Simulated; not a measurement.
# Mg4Co4B4, r2SCAN: a self-consistent calculation at fixed positions

Program: an electronic-structure code (development build), plane waves with its own PAW datasets. The cell is a known structure type with other elements put in, at an estimated volume. It was generated, and needn't be a real material.

## Input

Lengths are in Å, energies in eV and positions fractional. Keys for the starting density, mixing and convergence are left out.

```yaml
crystal:
  lattice:
    - [5.67579, 0.0, 0.0]
    - [0.0, 3.236849, 0.0]
    - [0.0, 0.0, 6.586248]
  atoms:
    - { symbol: Mg, position: [0.021, 0.25, 0.18] }
    - { symbol: Mg, position: [0.479, 0.75, 0.68] }
    - { symbol: Mg, position: [0.521, 0.25, 0.32] }
    - { symbol: Mg, position: [0.979, 0.75, 0.82] }
    - { symbol: Co, position: [0.142, 0.25, 0.561] }
    - { symbol: Co, position: [0.358, 0.75, 0.061] }
    - { symbol: Co, position: [0.642, 0.25, 0.939] }
    - { symbol: Co, position: [0.858, 0.75, 0.439] }
    - { symbol: B, position: [0.765, 0.25, 0.623] }
    - { symbol: B, position: [0.735, 0.75, 0.123] }
    - { symbol: B, position: [0.265, 0.25, 0.877] }
    - { symbol: B, position: [0.235, 0.75, 0.377] }
kpoints:
  mp_grid: { grid: [3, 6, 3], shift: [0.0, 0.5, 0.5] }
magnetization:
  spin_polarized: false
scf:
  occupations: { method: fermi_dirac }
  lower_state_search: "off"
hamiltonian:
  pseudopotentials: { kind: paw }
  xc: r2scan
basis:
  ecutwfc: 500
```

## Result

- Free energy: -28857.3153 eV per cell, -2404.7763 eV per atom (its zero depends on the PAW datasets)
- Energy extrapolated to zero smearing: -28857.2235 eV per cell
- Valence electrons: 120
- k-points at the start of the run: 12
- Spin: not polarised

Electrons near each atom are the smooth valence density's integral over a sphere (radii in Å: Mg 1.40, Co 1.39, B 1.15). The spheres may overlap, only waves up to 11 Å⁻¹ are summed, and the values aren't ionic charges.

| Atom | Electrons |
|---|---|
| Mg 1 | 9.67 |
| Mg 2 | 9.67 |
| Mg 3 | 9.67 |
| Mg 4 | 9.67 |
| Co 5 | 17.38 |
| Co 6 | 17.38 |
| Co 7 | 17.38 |
| Co 8 | 17.38 |
| B 9 | 2.97 |
| B 10 | 2.97 |
| B 11 | 2.97 |
| B 12 | 2.97 |

Long-wave Fourier components of the smooth valence density, as its integral over the cell times exp(-iG·r), in electrons:

| h k l | d, Å | Re | Im |
|---|---|---|---|
| 1 0 1 | 4.300 | -20.6 | 0.00 |
| 1 0 -1 | 4.300 | -20.6 | 0.00 |
| 0 0 2 | 3.293 | 19.3 | 0.00 |
| 0 1 1 | 2.905 | -3.11 | 0.00 |
| 0 1 -1 | 2.905 | 3.11 | 0.00 |
| 1 0 2 | 2.848 | -24.3 | 0.00 |
| 1 0 -2 | 2.848 | 24.3 | 0.00 |
| 2 0 0 | 2.838 | 11.3 | 0.00 |
| 2 0 1 | 2.606 | 10.2 | 0.00 |
| 2 0 -1 | 2.606 | -10.2 | 0.00 |
| 1 1 1 | 2.586 | 29.1 | 0.00 |
| 1 1 -1 | 2.586 | 29.1 | 0.00 |
| 1 -1 1 | 2.586 | -29.1 | 0.00 |
| 1 -1 -1 | 2.586 | -29.1 | 0.00 |

This state isn't known to be the ground state.
